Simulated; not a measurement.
# LaO6N3, r2SCAN: a self-consistent calculation at fixed positions

Program: an electronic-structure code (development build), plane waves with its own PAW datasets. The cell is strained, with displaced atoms. It was generated, and needn't be a real material.

## Input

Lengths are in Å, energies in eV and positions fractional. Keys for the starting density, mixing and convergence are left out.

```yaml
crystal:
  lattice:
    - [5.087263, 3.184489, 1.556385]
    - [-5.068573, 3.249426, 1.337802]
    - [0.065582, -6.319125, 1.189242]
  atoms:
    - { symbol: La, position: [0.266323, 0.276964, 0.268279] }
    - { symbol: O, position: [0.54747, 0.136635, 0.150633] }
    - { symbol: O, position: [0.152348, 0.549862, 0.140338] }
    - { symbol: O, position: [0.165824, 0.172975, 0.567487] }
    - { symbol: O, position: [0.60441, 0.855539, 0.847275] }
    - { symbol: O, position: [0.86411, 0.612177, 0.868486] }
    - { symbol: O, position: [0.852085, 0.860825, 0.601299] }
    - { symbol: "N", position: [0.411816, 0.872196, 0.885405] }
    - { symbol: "N", position: [0.896921, 0.439571, 0.911664] }
    - { symbol: "N", position: [0.889132, 0.887538, 0.430975] }
kpoints:
  mp_grid: { grid: [5, 5, 5], shift: [0.0, 0.5, 0.0] }
magnetization:
  spin_polarized: false
scf:
  occupations: { method: fermi_dirac, width: 0.119 }
  lower_state_search: "off"
hamiltonian:
  pseudopotentials: { kind: paw }
  xc: r2scan
basis:
  ecutwfc: 500
```

## Result

- Free energy: -10823.1535 eV per cell, -1082.3153 eV per atom (its zero depends on the PAW datasets)
- Energy extrapolated to zero smearing: -10823.1520 eV per cell
- Valence electrons: 62
- k-points at the start of the run: 63
- Spin: not polarised

Electrons near each atom are the smooth valence density's integral over a sphere (radii in Å: La 1.40, O 0.95, N 1.02). The spheres may overlap, only waves up to 11 Å⁻¹ are summed, and the values aren't ionic charges.

| Atom | Electrons |
|---|---|
| La 1 | 8.15 |
| O 2 | 6.21 |
| O 3 | 6.24 |
| O 4 | 5.75 |
| O 5 | 5.89 |
| O 6 | 5.97 |
| O 7 | 5.93 |
| N 8 | 6.10 |
| N 9 | 6.34 |
| N 10 | 5.51 |

Long-wave Fourier components of the smooth valence density, as its integral over the cell times exp(-iG·r), in electrons:

| h k l | d, Å | Re | Im |
|---|---|---|---|
| 0 1 -1 | 5.417 | 4.88 | 0.23 |
| 1 0 -1 | 5.349 | 5.78 | -0.19 |
| 1 -1 0 | 5.074 | 5.18 | 1.29 |
| 1 0 0 | 3.798 | 4.80 | 1.13 |
| 0 1 0 | 3.697 | 4.04 | 2.64 |
| 0 0 1 | 3.674 | 5.49 | 2.39 |
| 1 1 -1 | 3.185 | -19.0 | -0.65 |
| 1 1 -2 | 3.175 | -9.74 | 1.50 |
| 1 -1 1 | 3.040 | -20.0 | 0.13 |
| 1 -2 1 | 3.003 | -10.1 | 3.50 |
| 2 -1 -1 | 2.968 | -8.70 | -1.81 |
| 1 -1 -1 | 2.916 | -18.8 | -1.57 |
| 2 0 -1 | 2.727 | 12.0 | -3.04 |
| 0 2 -2 | 2.709 | 14.0 | 0.89 |

This state isn't known to be the ground state.
